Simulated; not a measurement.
# Nb6Cs2O20Sr4, a composed functional: a self-consistent calculation at fixed positions

Program: an electronic-structure code (development build), plane waves with its own PAW datasets. The cell is disordered. It was generated, and needn't be a real material.

## Input

Lengths are in Å, energies in eV and positions fractional. Keys for the starting density, mixing and convergence are left out.

```yaml
crystal:
  lattice:
    - [7.51875, -1.20596, -0.087106]
    - [-0.201827, 8.083249, -0.438659]
    - [0.863379, -0.360966, 8.285148]
  atoms:
    - { symbol: Nb, position: [0.503679, 0.369475, 0.815101] }
    - { symbol: Nb, position: [0.254617, 0.710974, 0.626531] }
    - { symbol: Nb, position: [0.88223, 0.411501, 0.899167] }
    - { symbol: Nb, position: [0.509158, 0.97098, 0.806557] }
    - { symbol: Cs, position: [0.704451, 0.159568, 0.201381] }
    - { symbol: Cs, position: [0.265698, 0.656494, 0.019792] }
    - { symbol: Nb, position: [0.08913, 0.01016, 0.069129] }
    - { symbol: Nb, position: [0.82685, 0.036, 0.561716] }
    - { symbol: O, position: [0.006785, 0.118952, 0.850994] }
    - { symbol: O, position: [0.995079, 0.230421, 0.396396] }
    - { symbol: O, position: [0.580228, 0.733872, 0.548079] }
    - { symbol: O, position: [0.692986, 0.529259, 0.345055] }
    - { symbol: O, position: [0.988528, 0.751952, 0.328861] }
    - { symbol: O, position: [0.788417, 0.13012, 0.83307] }
    - { symbol: O, position: [0.911965, 0.934535, 0.301994] }
    - { symbol: O, position: [0.043991, 0.238095, 0.691097] }
    - { symbol: Sr, position: [0.743939, 0.744422, 0.014029] }
    - { symbol: Sr, position: [0.273378, 0.956366, 0.370386] }
    - { symbol: Sr, position: [0.296559, 0.330083, 0.256147] }
    - { symbol: Sr, position: [0.840143, 0.604372, 0.606271] }
    - { symbol: O, position: [0.103316, 0.438984, 0.638359] }
    - { symbol: O, position: [0.309096, 0.126794, 0.727483] }
    - { symbol: O, position: [0.051505, 0.28139, 0.046885] }
    - { symbol: O, position: [0.095564, 0.490664, 0.443607] }
    - { symbol: O, position: [0.528673, 0.927324, 0.526151] }
    - { symbol: O, position: [0.40487, 0.257927, 0.560073] }
    - { symbol: O, position: [0.768222, 0.768549, 0.38544] }
    - { symbol: O, position: [0.194103, 0.301593, 0.872718] }
    - { symbol: O, position: [0.918577, 0.598881, 0.179434] }
    - { symbol: O, position: [0.88291, 0.887271, 0.768034] }
    - { symbol: O, position: [0.109131, 0.941795, 0.789301] }
    - { symbol: O, position: [0.742733, 0.294472, 0.646536] }
kpoints:
  mp_grid: { grid: [3, 3, 2], shift: [0.0, 0.0, 0.5] }
magnetization:
  spin_polarized: false
scf:
  occupations: { method: fermi_dirac }
  lower_state_search: "off"
hamiltonian:
  pseudopotentials: { kind: paw }
  xc: { exchange: r2scan, correlation: pbesol }
basis:
  ecutwfc: 500
```

## Result

- Free energy: -64401.9347 eV per cell, -2012.5605 eV per atom (its zero depends on the PAW datasets)
- Energy extrapolated to zero smearing: -64401.5416 eV per cell
- Valence electrons: 256
- k-points at the start of the run: 9
- Spin: not polarised

Electrons near each atom are the smooth valence density's integral over a sphere (radii in Å: Nb 1.40, Cs 1.40, O 0.95, Sr 1.40). The spheres may overlap, only waves up to 11 Å⁻¹ are summed, and the values aren't ionic charges.

| Atom | Electrons |
|---|---|
| Nb 1 | 10.94 |
| Nb 2 | 11.02 |
| Nb 3 | 10.99 |
| Nb 4 | 11.05 |
| Cs 5 | 6.74 |
| Cs 6 | 6.78 |
| Nb 7 | 11.15 |
| Nb 8 | 10.91 |
| O 9 | 5.56 |
| O 10 | 5.50 |
| O 11 | 5.46 |
| O 12 | 5.37 |
| O 13 | 5.49 |
| O 14 | 5.61 |
| O 15 | 5.62 |
| O 16 | 5.49 |
| Sr 17 | 8.15 |
| Sr 18 | 8.13 |
| Sr 19 | 8.05 |
| Sr 20 | 8.19 |
| O 21 | 5.49 |
| O 22 | 5.44 |
| O 23 | 5.59 |
| O 24 | 5.47 |
| O 25 | 5.57 |
| O 26 | 5.44 |
| O 27 | 5.46 |
| O 28 | 5.49 |
| O 29 | 5.46 |
| O 30 | 5.61 |
| O 31 | 5.49 |
| O 32 | 5.58 |

Long-wave Fourier components of the smooth valence density, as its integral over the cell times exp(-iG·r), in electrons:

| h k l | d, Å | Re | Im |
|---|---|---|---|
| 0 0 1 | 8.269 | -13.7 | 36.4 |
| 0 1 0 | 7.934 | 17.6 | -12.6 |
| 1 0 0 | 7.463 | 38.2 | 8.81 |
| 1 -1 0 | 5.980 | 10.4 | 6.50 |
| 0 1 -1 | 5.980 | -19.1 | -21.8 |
| 1 0 1 | 5.779 | 11.2 | -16.4 |
| 0 1 1 | 5.500 | 18.4 | -8.47 |
| 1 0 -1 | 5.329 | 8.38 | 6.92 |
| 1 -1 1 | 5.171 | -2.73 | -20.0 |
| 1 1 0 | 5.018 | -11.2 | -5.88 |
| 1 -1 -1 | 4.575 | 20.5 | 9.42 |
| 1 1 1 | 4.293 | 14.6 | -3.96 |
| 1 1 -1 | 4.286 | 4.72 | -15.2 |
| 0 0 2 | 4.134 | -9.82 | 8.25 |

This state isn't known to be the ground state.
